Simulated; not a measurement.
# Cu2F8Na4, PBE +U: a self-consistent calculation at fixed positions

Program: an electronic-structure code (development build), plane waves with its own PAW datasets. The cell is a slab in vacuum. It was generated, and needn't be a real material.

## Input

Lengths are in Å, energies in eV and positions fractional. Keys for the starting density, mixing and convergence are left out.

```yaml
crystal:
  lattice:
    - [5.618584, 0.0, 0.0]
    - [-0.010111, -9.398991, 0.0]
    - [0.0, 0.0, 12.057294]
  atoms:
    - { symbol: Cu, position: [0.023684, 0.994563, 0.062012] }
    - { symbol: Cu, position: [0.459312, 0.479537, 0.045052] }
    - { symbol: F, position: [0.262071, 0.464124, 0.227466] }
    - { symbol: F, position: [0.203991, 0.932924, 0.170567] }
    - { symbol: F, position: [0.730806, 0.553526, 0.167375] }
    - { symbol: F, position: [0.768674, 0.058653, 0.218224] }
    - { symbol: Na, position: [0.448394, 0.184547, 0.197119] }
    - { symbol: Na, position: [0.066107, 0.663401, 0.191016] }
    - { symbol: Na, position: [0.580061, 0.812375, 0.20229] }
    - { symbol: Na, position: [0.934181, 0.305628, 0.192548] }
    - { symbol: F, position: [0.143455, 0.188821, 0.059159] }
    - { symbol: F, position: [0.367368, 0.688413, 0.073729] }
    - { symbol: F, position: [0.856613, 0.791158, 0.045159] }
    - { symbol: F, position: [0.641487, 0.32659, 0.06698] }
kpoints:
  mp_grid: { grid: [3, 2, 1], shift: [0.5, 0.5, 0.0] }
magnetization:
  spin_polarized: false
scf:
  occupations: { method: gaussian, width: 0.0168 }
  lower_state_search: "off"
hamiltonian:
  pseudopotentials: { kind: paw }
  xc: pbe
  hubbard:
    projectors: all-electron-ortho-atomic
    sites: [{ species: Cu, l: d, u: 6.19, j: 0.7 }]
basis:
  ecutwfc: 420
```

## Result

- Free energy: -25663.0455 eV per cell, -1833.0747 eV per atom (its zero depends on the PAW datasets)
- Energy extrapolated to zero smearing: -25663.0453 eV per cell
- Valence electrons: 130
- k-points at the start of the run: 3
- Spin: not polarised

Electrons near each atom are the smooth valence density's integral over a sphere (radii in Å: Cu 1.40, F 0.96, Na 1.40). The spheres may overlap, only waves up to 11 Å⁻¹ are summed, and the values aren't ionic charges.

| Atom | Electrons |
|---|---|
| Cu 1 | 18.73 |
| Cu 2 | 18.47 |
| F 3 | 6.63 |
| F 4 | 6.71 |
| F 5 | 6.62 |
| F 6 | 6.66 |
| Na 7 | 8.29 |
| Na 8 | 8.41 |
| Na 9 | 8.22 |
| Na 10 | 8.29 |
| F 11 | 6.65 |
| F 12 | 6.63 |
| F 13 | 6.58 |
| F 14 | 6.71 |

Eigenvalues of the Hubbard occupation matrices (for one spin):

- Cu 1 3d: 0.75 0.99 1.00 1.00 1.00
- Cu 2 3d: 0.78 1.00 1.00 1.00 1.00

Long-wave Fourier components of the smooth valence density, as the integral over the cell of the density times exp(-iG·r), in electrons:

| h k l | d, Å | Re | Im |
|---|---|---|---|
| 0 0 1 | 12.057 | 81.7 | -81.2 |
| 0 1 0 | 9.399 | -2.57 | -0.71 |
| 0 1 1 | 7.413 | -2.69 | 0.67 |
| 0 1 -1 | 7.413 | -1.45 | 0.16 |
| 0 0 2 | 6.029 | 1.55 | -76.5 |
| 1 0 0 | 5.619 | 1.41 | -5.08 |
| 1 0 1 | 5.093 | -0.35 | -6.85 |
| 1 0 -1 | 5.093 | 2.32 | -3.27 |
| 0 1 2 | 5.074 | -0.69 | 0.05 |
| 0 1 -2 | 5.074 | -3.13 | 1.18 |
| 1 -1 0 | 4.825 | 30.7 | -0.28 |
| 1 1 0 | 4.820 | 30.8 | 4.87 |
| 0 2 0 | 4.699 | 14.3 | 1.95 |
| 1 -1 1 | 4.479 | 36.4 | -9.41 |

This state isn't known to be the ground state.
